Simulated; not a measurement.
# GeTl, r2SCAN: a self-consistent calculation at fixed positions

Program: an electronic-structure code (development build), plane waves with its own PAW datasets. The cell is a known structure type with other elements put in, then strained and with its atoms displaced. It was generated, and needn't be a real material.

## Input

Lengths are in Å, energies in eV and positions fractional. Keys for the starting density, mixing and convergence are left out.

```yaml
crystal:
  lattice:
    - [1.786891, 3.117571, -0.011083]
    - [-1.787977, 3.118198, 0.007063]
    - [-0.02165, -2.081405, 4.333515]
  atoms:
    - { symbol: Ge, position: [0.453103, 0.489882, 0.46631] }
    - { symbol: Tl, position: [0.961063, 0.010914, 0.970487] }
kpoints:
  mp_grid: { grid: [6, 6, 4], shift: [0.0, 0.5, 0.5] }
magnetization:
  spin_polarized: false
scf:
  occupations: { method: fermi_dirac }
  lower_state_search: "off"
hamiltonian:
  pseudopotentials: { kind: paw }
  xc: r2scan
basis:
  ecutwfc: 500
```

## Result

- Free energy: -15760.5659 eV per cell, -7880.2830 eV per atom (its zero depends on the PAW datasets)
- Energy extrapolated to zero smearing: -15760.5497 eV per cell
- Valence electrons: 27
- k-points at the start of the run: 72
- Spin: not polarised

Electrons near each atom are the smooth valence density's integral over a sphere (radii in Å: Ge 1.40, Tl 1.40). The spheres may overlap, only waves up to 11 Å⁻¹ are summed, and the values aren't ionic charges.

| Atom | Electrons |
|---|---|
| Ge 1 | 12.68 |
| Tl 2 | 11.31 |

Long-wave Fourier components of the smooth valence density, as its integral over the cell times exp(-iG·r), in electrons:

| h k l | d, Å | Re | Im |
|---|---|---|---|
| 0 0 1 | 4.332 | -1.98 | -0.68 |
| 1 1 -1 | 3.033 | -2.58 | -1.48 |
| 0 1 0 | 3.023 | -2.69 | -1.09 |
| 1 0 0 | 3.010 | -2.49 | -1.12 |
| 1 1 0 | 2.810 | 15.0 | 4.37 |
| 1 0 -1 | 2.809 | 15.6 | 1.15 |
| 0 1 -1 | 2.790 | 15.3 | -2.97 |
| 0 1 1 | 2.253 | 12.3 | 2.70 |
| 1 1 -2 | 2.251 | 12.5 | -1.43 |
| 1 0 1 | 2.233 | 11.1 | 5.76 |
| 0 0 2 | 2.166 | 11.0 | 4.72 |
| 1 0 -2 | 2.001 | -3.40 | 0.45 |
| 1 1 1 | 1.995 | -2.55 | -2.55 |
| 0 1 -2 | 1.984 | -3.34 | 0.95 |

This state isn't known to be the ground state.
